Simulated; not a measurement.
# O2NaFe, PBE: a self-consistent calculation at fixed positions

Program: an electronic-structure code (development build), plane waves with its own PAW datasets. The cell is a known structure type with other elements put in, at an estimated volume. It was generated, and needn't be a real material.

## Input

Lengths are in Å, energies in eV and positions fractional. Keys for the starting density, mixing and convergence are left out.

```yaml
crystal:
  lattice:
    - [0.0, 2.83451331, 0.0]
    - [2.78991436, -1.41725665, 0.0]
    - [-0.56467317, 1.41725665, -5.26787388]
  atoms:
    - { symbol: O, position: [0.278, 0.761, 0.205] }
    - { symbol: O, position: [0.722, 0.239, 0.795] }
    - { symbol: Na, position: [0.5, 0.5, 0.5] }
    - { symbol: Fe, position: [0.0, 0.0, 0.0], spin: 4, spin_axis: [1.0, 0.0, 0.0] }
kpoints:
  mp_grid: { grid: [7, 6, 4], shift: [0.0, 0.5, 0.0] }
magnetization:
  noncollinear: true
  spin_orbit: false
  spin_spiral: { q: [0.223, 0.453, 0.271] }
scf:
  occupations: { method: fermi_dirac }
hamiltonian:
  pseudopotentials: { kind: paw }
  xc: pbe
basis:
  ecutwfc: 420
```

## Result

- Free energy: -7102.2588 eV per cell, -1775.5647 eV per atom (its zero depends on the PAW datasets)
- Energy extrapolated to zero smearing: -7102.2032 eV per cell
- Valence electrons: 37
- k-points at the start of the run: 84
- Spin: spinor wavefunctions

Electrons near each atom are the smooth valence density's integral over a sphere (radii in Å: O 0.95, Na 1.40, Fe 1.40). The spheres may overlap, only waves up to 11 Å⁻¹ are summed, and the values aren't ionic charges. The spin moments are the program's own, under a smooth weight round each atom that overlaps its neighbours', so an atom can show some of a neighbour's spin and they needn't add up to the total. Each is in the spiral's frame at its atom.

| Atom | Electrons | Spin moment (x, y, z), μB |
|---|---|---|
| O 1 | 5.67 | 0.10, 0.11, 0.00 |
| O 2 | 5.67 | 0.10, -0.11, 0.00 |
| Na 3 | 8.59 | 0.00, 0.00, 0.00 |
| Fe 4 | 16.13 | 2.53, 0.00, 0.00 |

Long-wave Fourier components of the smooth valence density, as the integral over the cell of the density times exp(-iG·r), in electrons:

| h k l | d, Å | Re | Im |
|---|---|---|---|
| 0 0 1 | 5.268 | 9.15 | 0.00 |
| 0 1 0 | 2.774 | 4.90 | 0.00 |
| 0 0 2 | 2.634 | 9.78 | 0.00 |
| 0 1 -1 | 2.570 | 8.99 | 0.00 |
| 1 0 0 | 2.482 | 2.58 | 0.00 |
| 1 -1 1 | 2.482 | 2.59 | 0.00 |
| 1 0 1 | 2.428 | 8.40 | 0.00 |
| 1 -1 0 | 2.428 | 8.39 | 0.00 |
| 0 1 1 | 2.353 | 22.7 | 0.00 |
| 1 0 -1 | 2.099 | 20.1 | 0.00 |
| 1 -1 2 | 2.099 | 20.1 | 0.00 |
| 0 1 -2 | 2.021 | -0.45 | 0.00 |
| 1 -1 -1 | 2.004 | 0.82 | 0.00 |
| 1 0 2 | 2.004 | 0.83 | 0.00 |

This state isn't known to be the ground state.
